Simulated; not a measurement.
# Bi2CaC2O8Se, PBE: a self-consistent calculation at fixed positions

Program: an electronic-structure code (development build), plane waves with its own PAW datasets. The cell is a crystal's, with a point defect. It was generated, and needn't be a real material.

## Input

Lengths are in Å, energies in eV and positions fractional. Keys for the starting density, mixing and convergence are left out.

```yaml
crystal:
  lattice:
    - [0.040613, 4.09158, -0.061412]
    - [4.030822, 0.040599, 0.072255]
    - [1.827679, 2.242846, -11.685435]
  atoms:
    - { symbol: Bi, position: [0.69752, 0.68073, 0.611689] }
    - { symbol: Bi, position: [0.291087, 0.304916, 0.38953] }
    - { symbol: Ca, position: [0.483196, 0.496284, 0.006174] }
    - { symbol: C, position: [0.922186, 0.91062, 0.175611] }
    - { symbol: C, position: [0.046659, 0.081298, 0.826061] }
    - { symbol: O, position: [0.271217, 0.743354, 0.493455] }
    - { symbol: O, position: [0.742411, 0.249827, 0.513493] }
    - { symbol: O, position: [0.653796, 0.932861, 0.118287] }
    - { symbol: O, position: [0.259506, 0.980776, 0.10991] }
    - { symbol: O, position: [0.357215, 0.021818, 0.877767] }
    - { symbol: O, position: [0.733768, 0.068557, 0.877644] }
    - { symbol: O, position: [0.857163, 0.889866, 0.299677] }
    - { symbol: O, position: [0.149808, 0.096299, 0.678512] }
    - { symbol: Se, position: [0.950374, 0.36705, 0.19165] }
kpoints:
  mp_grid: { grid: [5, 5, 2], shift: [0.5, 0.5, 0.5] }
magnetization:
  spin_polarized: true
scf:
  occupations: { method: fermi_dirac }
hamiltonian:
  pseudopotentials: { kind: paw }
  xc: pbe
total_charge: 1
basis:
  ecutwfc: 420
```

## Result

- Free energy: -37112.9828 eV per cell, -2650.9273 eV per atom (its zero depends on the PAW datasets)
- Energy extrapolated to zero smearing: -37112.9107 eV per cell
- Valence electrons: 111
- k-points at the start of the run: 25
- Spin: collinear, with every site's spin moment under 0.01 μB

Electrons near each atom are the smooth valence density's integral over a sphere (radii in Å: Bi 1.40, Ca 1.40, C 1.06, O 0.95, Se 1.40). The spheres may overlap, only waves up to 11 Å⁻¹ are summed, and the values aren't ionic charges.

| Atom | Electrons |
|---|---|
| Bi 1 | 12.45 |
| Bi 2 | 12.48 |
| Ca 3 | 8.41 |
| C 4 | 4.90 |
| C 5 | 4.31 |
| O 6 | 5.54 |
| O 7 | 5.56 |
| O 8 | 5.79 |
| O 9 | 5.76 |
| O 10 | 5.67 |
| O 11 | 5.91 |
| O 12 | 5.66 |
| O 13 | 5.41 |
| Se 14 | 15.44 |

Long-wave Fourier components of the smooth valence density, as its integral over the cell times exp(-iG·r), in electrons:

| h k l | d, Å | Re | Im |
|---|---|---|---|
| 0 0 1 | 11.681 | -2.19 | -14.4 |
| 0 0 2 | 5.841 | 2.99 | -11.8 |
| 1 0 1 | 4.049 | -3.28 | -10.4 |
| 1 0 0 | 4.008 | 2.72 | 3.39 |
| 0 1 0 | 3.994 | 8.84 | -9.58 |
| 0 1 1 | 3.946 | 1.33 | 5.34 |
| 0 0 3 | 3.894 | -12.7 | 6.26 |
| 1 0 2 | 3.667 | -8.44 | -12.5 |
| 0 1 -1 | 3.632 | 16.4 | -10.7 |
| 1 0 -1 | 3.576 | -1.46 | 12.7 |
| 0 1 2 | 3.526 | 4.60 | 11.4 |
| 1 0 3 | 3.125 | -33.5 | 0.63 |
| 0 1 -2 | 3.107 | -18.0 | -0.20 |
| 1 0 -2 | 3.032 | -34.5 | 2.24 |

This state isn't known to be the ground state.
